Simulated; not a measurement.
# Si2YCd6Zr2, r2SCAN: a self-consistent calculation at fixed positions

Program: an electronic-structure code (development build), plane waves with its own PAW datasets. The cell is a stack of two films. It was generated, and needn't be a real material.

## Input

Lengths are in Å, energies in eV and positions fractional. Keys for the starting density, mixing and convergence are left out.

```yaml
crystal:
  lattice:
    - [4.082641, -0.031849, -0.120778]
    - [0.03255, -4.235235, 0.086269]
    - [-0.384865, -0.268981, 13.175491]
  atoms:
    - { symbol: Si, position: [0.73996, 0.200247, 0.037241] }
    - { symbol: Si, position: [0.747411, 0.177074, 0.191652] }
    - { symbol: "Y", position: [0.237852, 0.685247, 0.116236] }
    - { symbol: Cd, position: [0.3982, 0.354509, 0.510482] }
    - { symbol: Cd, position: [0.401074, 0.350561, 0.878453] }
    - { symbol: Cd, position: [0.897916, 0.357752, 0.330051] }
    - { symbol: Cd, position: [0.910699, 0.350351, 0.69292] }
    - { symbol: Cd, position: [0.906404, 0.853826, 0.510413] }
    - { symbol: Cd, position: [0.910609, 0.85467, 0.874848] }
    - { symbol: Zr, position: [0.404872, 0.856941, 0.327953] }
    - { symbol: Zr, position: [0.404097, 0.862968, 0.691904] }
kpoints:
  mp_grid: { grid: [5, 4, 2], shift: [0.5, 0.0, 0.0] }
magnetization:
  spin_polarized: false
scf:
  occupations: { method: gaussian, width: 0.1052 }
  lower_state_search: "off"
hamiltonian:
  pseudopotentials: { kind: paw }
  xc: r2scan
basis:
  ecutwfc: 500
```

## Result

- Free energy: -63135.9529 eV per cell, -5739.6321 eV per atom (its zero depends on the PAW datasets)
- Energy extrapolated to zero smearing: -63135.9360 eV per cell
- Valence electrons: 163
- k-points at the start of the run: 22
- Spin: not polarised

Electrons near each atom are the smooth valence density's integral over a sphere (radii in Å: Si 1.40, Y 1.40, Cd 1.40, Zr 1.40). The spheres may overlap, only waves up to 11 Å⁻¹ are summed, and the values aren't ionic charges.

| Atom | Electrons |
|---|---|
| Si 1 | 3.66 |
| Si 2 | 4.19 |
| Y 3 | 8.87 |
| Cd 4 | 18.85 |
| Cd 5 | 18.86 |
| Cd 6 | 19.26 |
| Cd 7 | 18.92 |
| Cd 8 | 18.86 |
| Cd 9 | 18.82 |
| Zr 10 | 10.04 |
| Zr 11 | 9.92 |

Long-wave Fourier components of the smooth valence density, as its integral over the cell times exp(-iG·r), in electrons:

| h k l | d, Å | Re | Im |
|---|---|---|---|
| 0 0 1 | 13.150 | -24.0 | 20.3 |
| 0 0 2 | 6.575 | 1.62 | 24.1 |
| 0 0 3 | 4.383 | -12.6 | 14.0 |
| 0 1 0 | 4.232 | -10.2 | -10.7 |
| 0 1 1 | 4.078 | 6.07 | 8.79 |
| 1 0 0 | 4.077 | 14.5 | 4.75 |
| 0 1 -1 | 3.981 | -0.15 | 5.63 |
| 1 0 -1 | 3.961 | -4.36 | -7.82 |
| 1 0 1 | 3.830 | -6.63 | -4.83 |
| 0 1 2 | 3.628 | 9.98 | 8.63 |
| 1 0 -2 | 3.561 | -3.18 | -7.88 |
| 0 1 -2 | 3.493 | 0.01 | 7.58 |
| 1 0 2 | 3.377 | -13.6 | -6.17 |
| 0 0 4 | 3.288 | -11.4 | -5.54 |

This state isn't known to be the ground state.
